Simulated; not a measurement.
# Ni2Pt2, PBE: a self-consistent calculation at fixed positions

Program: an electronic-structure code (development build), plane waves with its own PAW datasets. The cell is a known structure type with other elements put in, at an estimated volume. It was generated, and needn't be a real material.

## Input

Lengths are in Å, energies in eV and positions fractional. Keys for the starting density, mixing and convergence are left out.

```yaml
crystal:
  lattice:
    - [1.642343, 2.844618, 0.0]
    - [-1.642343, 2.844618, 0.0]
    - [0.0, 0.0, 4.530602]
  atoms:
    - { symbol: Ni, position: [0.0, 0.0, 0.0] }
    - { symbol: Ni, position: [0.0, 0.0, 0.5] }
    - { symbol: Pt, position: [0.33333, 0.33334, 0.25] }
    - { symbol: Pt, position: [0.66666, 0.66667, 0.75] }
kpoints:
  mp_grid: { grid: [6, 6, 4], shift: [0.0, 0.0, 0.5] }
magnetization:
  spin_polarized: false
scf:
  occupations: { method: fermi_dirac }
  lower_state_search: "off"
hamiltonian:
  pseudopotentials: { kind: paw }
  xc: pbe
basis:
  ecutwfc: 420
```

## Result

- Free energy: -36718.2561 eV per cell, -9179.5640 eV per atom (its zero depends on the PAW datasets)
- Energy extrapolated to zero smearing: -36718.1787 eV per cell
- Valence electrons: 72
- k-points at the start of the run: 14
- Spin: not polarised

Electrons near each atom are the smooth valence density's integral over a sphere (radii in Å: Ni 1.38, Pt 1.40). The spheres may overlap, only waves up to 11 Å⁻¹ are summed, and the values aren't ionic charges.

| Atom | Electrons |
|---|---|
| Ni 1 | 19.85 |
| Ni 2 | 19.85 |
| Pt 3 | 18.00 |
| Pt 4 | 18.00 |

Long-wave Fourier components of the smooth valence density, as its integral over the cell times exp(-iG·r), in electrons:

| h k l | d, Å | Re | Im |
|---|---|---|---|
| 1 0 0 | 2.845 | 16.2 | 0.00 |
| 0 1 0 | 2.845 | 16.2 | 0.00 |
| 1 1 0 | 2.845 | 16.2 | 0.00 |
| 0 1 1 | 2.409 | -14.7 | 0.00 |
| 0 1 -1 | 2.409 | 14.7 | 0.00 |
| 1 0 1 | 2.409 | -14.7 | 0.00 |
| 1 0 -1 | 2.409 | 14.7 | 0.00 |
| 1 1 1 | 2.409 | 14.7 | 0.00 |
| 1 1 -1 | 2.409 | -14.7 | 0.00 |
| 0 0 2 | 2.265 | 7.47 | 0.00 |
| 1 0 2 | 1.772 | 23.7 | 0.00 |
| 1 0 -2 | 1.772 | 23.7 | 0.00 |
| 0 1 2 | 1.772 | 23.7 | 0.00 |
| 0 1 -2 | 1.772 | 23.7 | 0.00 |

This state isn't known to be the ground state.
